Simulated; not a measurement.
# ZrSnPd2, PBE: a self-consistent calculation at fixed positions

Program: an electronic-structure code (development build), plane waves with its own PAW datasets. The cell is a known structure type with other elements put in, then strained and with its atoms displaced. It was generated, and needn't be a real material.

## Input

Lengths are in Å, energies in eV and positions fractional. Keys for the starting density, mixing and convergence are left out.

```yaml
crystal:
  lattice:
    - [0.019435, 3.241185, 3.225722]
    - [3.273661, 0.027842, 3.217314]
    - [3.264928, 3.224044, 0.036575]
  atoms:
    - { symbol: Zr, position: [0.467184, 0.434459, 0.525795] }
    - { symbol: Sn, position: [0.934535, 0.071859, 0.040871] }
    - { symbol: Pd, position: [0.26394, 0.235567, 0.264332] }
    - { symbol: Pd, position: [0.792101, 0.706593, 0.737512] }
kpoints:
  mp_grid: { grid: [5, 5, 5], shift: [0.5, 0.0, 0.0] }
magnetization:
  spin_polarized: false
scf:
  occupations: { method: fermi_dirac }
  lower_state_search: "off"
hamiltonian:
  pseudopotentials: { kind: paw }
  xc: pbe
basis:
  ecutwfc: 420
```

## Result

- Free energy: -24154.6008 eV per cell, -6038.6502 eV per atom (its zero depends on the PAW datasets)
- Energy extrapolated to zero smearing: -24154.5734 eV per cell
- Valence electrons: 62
- k-points at the start of the run: 63
- Spin: not polarised

Electrons near each atom are the smooth valence density's integral over a sphere (radii in Å: Zr 1.40, Sn 1.40, Pd 1.40). The spheres may overlap, only waves up to 11 Å⁻¹ are summed, and the values aren't ionic charges.

| Atom | Electrons |
|---|---|
| Zr 1 | 10.31 |
| Sn 2 | 12.71 |
| Pd 3 | 17.63 |
| Pd 4 | 17.71 |

Long-wave Fourier components of the smooth valence density, as the integral over the cell of the density times exp(-iG·r), in electrons:

| h k l | d, Å | Re | Im |
|---|---|---|---|
| 1 1 1 | 3.759 | 4.95 | -6.13 |
| 1 0 0 | 3.729 | 3.94 | 1.90 |
| 0 1 0 | 3.715 | -0.52 | -7.59 |
| 0 0 1 | 3.702 | -0.23 | -1.23 |
| 0 1 1 | 3.260 | -11.2 | -8.38 |
| 1 0 1 | 3.218 | -9.25 | 6.12 |
| 1 1 0 | 3.203 | -10.8 | 3.27 |
| 1 2 1 | 2.295 | 24.3 | 2.04 |
| 1 1 2 | 2.294 | 26.7 | -2.18 |
| 1 -1 0 | 2.287 | 24.2 | -2.31 |
| 2 1 1 | 2.286 | 26.7 | 0.00 |
| 1 0 -1 | 2.275 | 25.6 | 2.22 |
| 0 1 -1 | 2.255 | 26.4 | 4.23 |
| 1 2 2 | 1.969 | -3.34 | -6.94 |

This state isn't known to be the ground state.
